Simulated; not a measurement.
# Pb4Au2Nd2, a composed functional: a self-consistent calculation at fixed positions

Program: an electronic-structure code (development build), plane waves with its own PAW datasets. The cell is a known structure type with other elements put in, at an estimated volume. It was generated, and needn't be a real material.

## Input

Lengths are in Å, energies in eV and positions fractional. Keys for the starting density, mixing and convergence are left out.

```yaml
crystal:
  lattice:
    - [4.73520822, 0.0, 0.0]
    - [2.36760362, -5.57620357, 0.0]
    - [0.0, 0.0, -7.88274365]
  atoms:
    - { symbol: Pb, position: [0.36418, 0.27164, 0.94871] }
    - { symbol: Pb, position: [0.63582, 0.72836, 0.44871] }
    - { symbol: Pb, position: [0.63582, 0.72836, 0.05129] }
    - { symbol: Pb, position: [0.36418, 0.27164, 0.55129] }
    - { symbol: Au, position: [0.78843, 0.42314, 0.75] }
    - { symbol: Au, position: [0.21157, 0.57686, 0.25] }
    - { symbol: Nd, position: [0.07451, 0.85098, 0.75] }
    - { symbol: Nd, position: [0.92549, 0.14902, 0.25] }
kpoints:
  mp_grid: { grid: [4, 3, 3], shift: [0.0, 0.5, 0.0] }
magnetization:
  spin_polarized: false
scf:
  occupations: { method: gaussian, width: 0.0459 }
  lower_state_search: "off"
hamiltonian:
  pseudopotentials: { kind: paw }
  xc:
    exchange: { pbe: { weight: 1.0, kappa: 1.082, mu: 0.1029 } }
    correlation: lyp
basis:
  ecutwfc: 420
```

## Result

- Free energy: -87025.4231 eV per cell, -10878.1779 eV per atom (its zero depends on the PAW datasets)
- Energy extrapolated to zero smearing: -87025.3886 eV per cell
- Valence electrons: 122
- k-points at the start of the run: 14
- Spin: not polarised

Electrons near each atom are the smooth valence density's integral over a sphere (radii in Å: Pb 1.40, Au 1.40, Nd 1.40). The spheres may overlap, only waves up to 11 Å⁻¹ are summed, and the values aren't ionic charges.

| Atom | Electrons |
|---|---|
| Pb 1 | 12.14 |
| Pb 2 | 12.14 |
| Pb 3 | 12.14 |
| Pb 4 | 12.14 |
| Au 5 | 17.90 |
| Au 6 | 17.90 |
| Nd 7 | 11.50 |
| Nd 8 | 11.50 |

Long-wave Fourier components of the smooth valence density, as its integral over the cell times exp(-iG·r), in electrons:

| h k l | d, Å | Re | Im |
|---|---|---|---|
| 0 1 0 | 5.576 | -22.3 | 0.00 |
| 0 1 1 | 4.552 | 11.7 | 0.00 |
| 0 1 -1 | 4.552 | -11.7 | 0.00 |
| 1 0 0 | 4.359 | -2.78 | 0.00 |
| 1 1 0 | 4.359 | -2.78 | 0.00 |
| 0 0 2 | 3.941 | -15.4 | 0.00 |
| 1 0 1 | 3.814 | -10.7 | 0.00 |
| 1 0 -1 | 3.814 | 10.7 | 0.00 |
| 1 1 1 | 3.814 | 10.7 | 0.00 |
| 1 1 -1 | 3.814 | -10.7 | 0.00 |
| 0 1 2 | 3.219 | 10.2 | 0.00 |
| 0 1 -2 | 3.219 | 10.2 | 0.00 |
| 1 2 0 | 2.924 | 11.3 | 0.00 |
| 1 -1 0 | 2.924 | 11.3 | 0.00 |

This state isn't known to be the ground state.
